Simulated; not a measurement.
# BaSi2O8Zr, revPBE with spin-orbit coupling: a self-consistent calculation at fixed positions

Program: an electronic-structure code (development build), plane waves with its own PAW datasets. The cell is a known structure type with other elements put in, at an estimated volume. It was generated, and needn't be a real material.

## Input

Lengths are in Å, energies in eV and positions fractional. Keys for the starting density, mixing and convergence are left out.

```yaml
crystal:
  lattice:
    - [5.138662, 0.0, 0.0]
    - [-2.569331, 4.450212, 0.0]
    - [0.0, 0.0, 7.702819]
  atoms:
    - { symbol: Ba, position: [0.0, 0.0, 0.0] }
    - { symbol: Si, position: [0.3333, 0.6667, 0.732] }
    - { symbol: Si, position: [0.6667, 0.3333, 0.268] }
    - { symbol: O, position: [0.3333, 0.6667, 0.9298] }
    - { symbol: O, position: [0.6667, 0.3333, 0.0702] }
    - { symbol: Zr, position: [0.0, 0.0, 0.5] }
    - { symbol: O, position: [0.1745, 0.349, 0.6655] }
    - { symbol: O, position: [0.651, 0.8255, 0.6655] }
    - { symbol: O, position: [0.1745, 0.8255, 0.6655] }
    - { symbol: O, position: [0.349, 0.1745, 0.3345] }
    - { symbol: O, position: [0.8255, 0.651, 0.3345] }
    - { symbol: O, position: [0.8255, 0.1745, 0.3345] }
kpoints:
  mp_grid: { grid: [4, 4, 3], shift: [0.0, 0.0, 0.0] }
magnetization:
  noncollinear: true
  spin_orbit: true
scf:
  occupations: { method: methfessel_paxton, width: 0.0524 }
hamiltonian:
  pseudopotentials: { kind: paw_fr }
  xc: revpbe
basis:
  ecutwfc: 420
```

## Result

- Free energy: -15984.3939 eV per cell, -1332.0328 eV per atom (its zero depends on the PAW datasets)
- Energy extrapolated to zero smearing: -15984.3941 eV per cell
- Valence electrons: 78
- k-points at the start of the run: 17
- Spin: spinor wavefunctions, with every site's spin moment under 0.01 μB

Electrons near each atom are the smooth valence density's integral over a sphere (radii in Å: Ba 1.40, Si 1.40, O 0.95, Zr 1.40). The spheres may overlap, only waves up to 11 Å⁻¹ are summed, and the values aren't ionic charges.

| Atom | Electrons |
|---|---|
| Ba 1 | 7.30 |
| Si 2 | 9.74 |
| Si 3 | 9.74 |
| O 4 | 5.78 |
| O 5 | 5.78 |
| Zr 6 | 10.79 |
| O 7 | 5.95 |
| O 8 | 5.95 |
| O 9 | 5.95 |
| O 10 | 5.95 |
| O 11 | 5.95 |
| O 12 | 5.95 |

Long-wave Fourier components of the smooth valence density, as its integral over the cell times exp(-iG·r), in electrons:

| h k l | d, Å | Re | Im |
|---|---|---|---|
| 0 0 1 | 7.703 | -10.1 | 0.00 |
| 0 1 0 | 4.450 | 10.1 | 0.00 |
| 1 0 0 | 4.450 | 10.1 | 0.00 |
| 1 -1 0 | 4.450 | 10.1 | 0.00 |
| 0 1 1 | 3.853 | -23.8 | 0.00 |
| 0 1 -1 | 3.853 | 6.56 | 0.00 |
| 1 0 1 | 3.853 | 6.56 | 0.00 |
| 1 0 -1 | 3.853 | -23.8 | 0.00 |
| 1 -1 1 | 3.853 | -23.8 | 0.00 |
| 1 -1 -1 | 3.853 | 6.55 | 0.00 |
| 0 0 2 | 3.851 | 0.66 | 0.00 |
| 0 1 2 | 2.912 | 7.43 | 0.00 |
| 0 1 -2 | 2.912 | 3.58 | 0.00 |
| 1 0 2 | 2.912 | 3.58 | 0.00 |

A later search on this cell and these settings reached a lower state, so the state above isn't the ground state.
